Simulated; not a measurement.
# Au2In4Yb2, r2SCAN: a self-consistent calculation at fixed positions

Program: an electronic-structure code (development build), plane waves with its own PAW datasets. The cell is a slab in vacuum. It was generated, and needn't be a real material.

## Input

Lengths are in Å, energies in eV and positions fractional. Keys for the starting density, mixing and convergence are left out.

```yaml
crystal:
  lattice:
    - [5.948645, 0.0, 0.0]
    - [1.808545, -4.325889, 0.0]
    - [0.0, 0.0, 23.86523506]
  atoms:
    - { symbol: Au, position: [0.437466, 0.77453, 0.36964328] }
    - { symbol: Au, position: [0.569115, 0.274754, 0.53316013] }
    - { symbol: In, position: [0.269036, 0.322568, 0.44086667] }
    - { symbol: In, position: [0.741992, 0.608665, 0.60116963] }
    - { symbol: In, position: [0.729589, 0.617271, 0.48452067] }
    - { symbol: In, position: [0.356338, 0.399501, 0.64383339] }
    - { symbol: Yb, position: [0.86986, 0.018022, 0.35616662], spin: 1.0 }
    - { symbol: Yb, position: [0.145606, 0.019043, 0.54996148], spin: 1.0 }
kpoints:
  mp_grid: { grid: [4, 4, 1], shift: [0.5, 0.5, 0.0] }
magnetization:
  spin_polarized: true
scf:
  occupations: { method: cold, width: 0.0125 }
hamiltonian:
  pseudopotentials: { kind: paw }
  xc: r2scan
efield:
  axis: 3
  dipole_correction: true
basis:
  ecutwfc: 500
```

## Result

- Free energy: -76386.1592 eV per cell, -9548.2699 eV per atom (its zero depends on the PAW datasets)
- Energy extrapolated to zero smearing: -76386.1593 eV per cell
- Valence electrons: 138
- k-points at the start of the run: 8
- Spin: collinear
- Total spin moment of the cell: about 0.0 μB

Electrons near each atom are the smooth valence density's integral over a sphere (radii in Å: Au 1.40, In 1.40, Yb 1.40). The spheres may overlap, only waves up to 11 Å⁻¹ are summed, and the values aren't ionic charges. The spin moments are the program's own, from other spheres that don't overlap.

| Atom | Electrons | Spin moment, μB |
|---|---|---|
| Au 1 | 17.76 | 0.00 |
| Au 2 | 18.04 | 0.00 |
| In 3 | 11.39 | 0.00 |
| In 4 | 11.48 | 0.00 |
| In 5 | 11.57 | 0.00 |
| In 6 | 11.33 | 0.00 |
| Yb 7 | 21.89 | 0.00 |
| Yb 8 | 21.97 | 0.02 |

Long-wave Fourier components of the smooth valence density, as the integral over the cell of the density times exp(-iG·r), in electrons:

| h k l | d, Å | Re | Im |
|---|---|---|---|
| 0 0 1 | 23.865 | -112 | -9.37 |
| 0 0 2 | 11.933 | 51.1 | 6.70 |
| 0 0 3 | 7.955 | 4.64 | 9.90 |
| 0 0 4 | 5.966 | -25.5 | -30.5 |
| 1 0 0 | 5.488 | -13.0 | 1.47 |
| 1 0 1 | 5.349 | 19.2 | -4.22 |
| 1 0 -1 | 5.349 | 2.68 | 3.85 |
| 1 0 2 | 4.986 | -14.1 | 0.55 |
| 1 0 -2 | 4.986 | 2.00 | -5.42 |
| 0 0 5 | 4.773 | 11.1 | 41.2 |
| 1 0 3 | 4.518 | 0.46 | 6.75 |
| 1 0 -3 | 4.518 | 2.13 | 0.38 |
| 0 1 0 | 4.326 | 11.5 | -6.27 |
| 1 1 0 | 4.298 | 17.2 | -7.23 |

This state isn't known to be the ground state.
